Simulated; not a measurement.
# Co7Mo6, PBEsol: a self-consistent calculation at fixed positions

Program: an electronic-structure code (development build), plane waves with its own PAW datasets. The cell is strained, with displaced atoms. It was generated, and needn't be a real material.

## Input

Lengths are in Å, energies in eV and positions fractional. Keys for the starting density, mixing and convergence are left out.

```yaml
crystal:
  lattice:
    - [2.430677, 4.20754, -0.004217]
    - [-2.429152, 4.206659, -1.5e-05]
    - [-0.008043, -2.809113, 8.723677]
  atoms:
    - { symbol: Co, position: [0.096725, 0.086044, 0.768546] }
    - { symbol: Co, position: [0.607856, 0.096265, 0.760632] }
    - { symbol: Co, position: [0.105656, 0.591189, 0.767617] }
    - { symbol: Co, position: [0.386595, 0.923963, 0.219811] }
    - { symbol: Co, position: [0.908519, 0.91502, 0.233789] }
    - { symbol: Co, position: [0.910435, 0.418157, 0.22546] }
    - { symbol: Mo, position: [0.166601, 0.158158, 0.489789] }
    - { symbol: Mo, position: [0.809091, 0.85293, 0.496841] }
    - { symbol: Co, position: [0.006689, 0.015733, 0.010219] }
    - { symbol: Mo, position: [0.450782, 0.455501, 0.352557] }
    - { symbol: Mo, position: [0.536525, 0.546402, 0.645018] }
    - { symbol: Mo, position: [0.359564, 0.332835, 0.037428] }
    - { symbol: Mo, position: [0.643441, 0.654596, 0.958112] }
kpoints:
  mp_grid: { grid: [4, 4, 2], shift: [0.0, 0.0, 0.5] }
magnetization:
  spin_polarized: false
scf:
  occupations: { method: fermi_dirac }
  lower_state_search: "off"
hamiltonian:
  pseudopotentials: { kind: paw }
  xc: pbesol
basis:
  ecutwfc: 420
```

## Result

- Free energy: -65034.8360 eV per cell, -5002.6797 eV per atom (its zero depends on the PAW datasets)
- Energy extrapolated to zero smearing: -65034.5367 eV per cell
- Valence electrons: 203
- k-points at the start of the run: 16
- Spin: not polarised

Electrons near each atom are the smooth valence density's integral over a sphere (radii in Å: Co 1.39, Mo 1.40). The spheres may overlap, only waves up to 11 Å⁻¹ are summed, and the values aren't ionic charges.

| Atom | Electrons |
|---|---|
| Co 1 | 17.03 |
| Co 2 | 17.08 |
| Co 3 | 17.00 |
| Co 4 | 17.15 |
| Co 5 | 17.07 |
| Co 6 | 17.08 |
| Mo 7 | 12.63 |
| Mo 8 | 12.62 |
| Co 9 | 17.02 |
| Mo 10 | 12.77 |
| Mo 11 | 12.78 |
| Mo 12 | 12.49 |
| Mo 13 | 12.50 |

Long-wave Fourier components of the smooth valence density, as its integral over the cell times exp(-iG·r), in electrons:

| h k l | d, Å | Re | Im |
|---|---|---|---|
| 0 0 1 | 8.722 | 11.9 | -1.57 |
| 0 0 2 | 4.361 | -36.9 | -3.97 |
| 0 1 0 | 4.155 | 20.6 | -3.07 |
| 1 1 -1 | 4.154 | 20.3 | -6.75 |
| 1 0 0 | 4.154 | 16.3 | -2.58 |
| 1 0 -1 | 4.009 | 2.52 | 1.14 |
| 0 1 -1 | 4.005 | 1.36 | 0.78 |
| 1 1 0 | 4.004 | 6.22 | -0.91 |
| 0 1 1 | 3.540 | 12.5 | -3.06 |
| 1 1 -2 | 3.540 | 11.2 | -4.28 |
| 1 0 1 | 3.536 | 13.9 | -4.68 |
| 1 0 -2 | 3.283 | -8.85 | 1.06 |
| 0 1 -2 | 3.278 | -3.79 | 1.87 |
| 1 1 1 | 3.277 | -8.42 | -1.75 |

This state isn't known to be the ground state.
